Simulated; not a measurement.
# W7HgS16, r2SCAN: a self-consistent calculation at fixed positions

Program: an electronic-structure code (development build), plane waves with its own PAW datasets. The cell is a crystal's, with a point defect. It was generated, and needn't be a real material.

## Input

Lengths are in Å, energies in eV and positions fractional. Keys for the starting density, mixing and convergence are left out.

```yaml
crystal:
  lattice:
    - [9.583811, 5.615072, -0.050457]
    - [-3.185999, 5.600168, -0.045761]
    - [3.18801, -1.917121, 6.126361]
  atoms:
    - { symbol: W, position: [0.993424, 0.987261, 0.988975] }
    - { symbol: W, position: [0.001992, 0.467694, 0.0012] }
    - { symbol: W, position: [0.254975, 0.79554, 0.000253] }
    - { symbol: W, position: [0.256096, 0.223697, 0.964242] }
    - { symbol: W, position: [0.50101, 0.516674, 0.005113] }
    - { symbol: W, position: [0.510624, 0.981887, 0.966087] }
    - { symbol: W, position: [0.742712, 0.27511, 0.027216] }
    - { symbol: Hg, position: [0.728284, 0.738446, 0.993029] }
    - { symbol: S, position: [0.124995, 0.136329, 0.749218] }
    - { symbol: S, position: [0.122443, 0.615515, 0.768892] }
    - { symbol: S, position: [0.381515, 0.861843, 0.752604] }
    - { symbol: S, position: [0.375143, 0.360804, 0.753913] }
    - { symbol: S, position: [0.627604, 0.608526, 0.732727] }
    - { symbol: S, position: [0.627566, 0.136463, 0.7671] }
    - { symbol: S, position: [0.875874, 0.360702, 0.739358] }
    - { symbol: S, position: [0.861292, 0.829194, 0.753987] }
    - { symbol: S, position: [0.048568, 0.369534, 0.265821] }
    - { symbol: S, position: [0.043872, 0.879729, 0.266547] }
    - { symbol: S, position: [0.298745, 0.125795, 0.241073] }
    - { symbol: S, position: [0.30438, 0.611562, 0.228997] }
    - { symbol: S, position: [0.54959, 0.898701, 0.283442] }
    - { symbol: S, position: [0.537996, 0.376421, 0.250016] }
    - { symbol: S, position: [0.79697, 0.631857, 0.254651] }
    - { symbol: S, position: [0.804579, 0.130176, 0.259941] }
kpoints:
  mp_grid: { grid: [2, 3, 3], shift: [0.5, 0.5, 0.5] }
magnetization:
  spin_polarized: false
scf:
  occupations: { method: fermi_dirac }
  lower_state_search: "off"
hamiltonian:
  pseudopotentials: { kind: paw }
  xc: r2scan
basis:
  ecutwfc: 500
```

## Result

- Free energy: -101109.1162 eV per cell, -4212.8798 eV per atom (its zero depends on the PAW datasets)
- Energy extrapolated to zero smearing: -101108.9392 eV per cell
- Valence electrons: 214
- k-points at the start of the run: 9
- Spin: not polarised

Electrons near each atom are the smooth valence density's integral over a sphere (radii in Å: W 1.40, Hg 1.40, S 1.32). The spheres may overlap, only waves up to 11 Å⁻¹ are summed, and the values aren't ionic charges.

| Atom | Electrons |
|---|---|
| W 1 | 12.56 |
| W 2 | 12.70 |
| W 3 | 12.86 |
| W 4 | 12.85 |
| W 5 | 12.74 |
| W 6 | 12.80 |
| W 7 | 12.62 |
| Hg 8 | 19.28 |
| S 9 | 5.77 |
| S 10 | 5.60 |
| S 11 | 5.94 |
| S 12 | 5.59 |
| S 13 | 5.68 |
| S 14 | 5.70 |
| S 15 | 5.43 |
| S 16 | 5.52 |
| S 17 | 5.39 |
| S 18 | 5.34 |
| S 19 | 5.63 |
| S 20 | 5.55 |
| S 21 | 5.42 |
| S 22 | 5.55 |
| S 23 | 5.55 |
| S 24 | 5.49 |

Long-wave Fourier components of the smooth valence density, as its integral over the cell times exp(-iG·r), in electrons:

| h k l | d, Å | Re | Im |
|---|---|---|---|
| 1 0 0 | 10.656 | -4.46 | 7.67 |
| 0 0 1 | 6.111 | 97.4 | 4.26 |
| 1 0 1 | 6.094 | -0.81 | 3.23 |
| 0 1 -1 | 5.733 | 2.24 | 4.62 |
| 0 1 0 | 5.665 | 0.90 | 5.15 |
| 1 1 0 | 5.333 | -7.61 | -11.7 |
| 2 0 0 | 5.328 | -4.95 | -3.78 |
| 1 -1 1 | 5.317 | 6.59 | 0.50 |
| 1 1 -1 | 4.817 | -5.95 | -1.74 |
| 1 0 -1 | 4.754 | -6.19 | 6.44 |
| 2 0 1 | 4.731 | -5.57 | -3.80 |
| 1 -1 0 | 4.726 | 7.02 | -1.24 |
| 2 1 0 | 4.197 | 0.94 | -4.59 |
| 2 -1 1 | 4.154 | -4.91 | 8.26 |

This state isn't known to be the ground state.
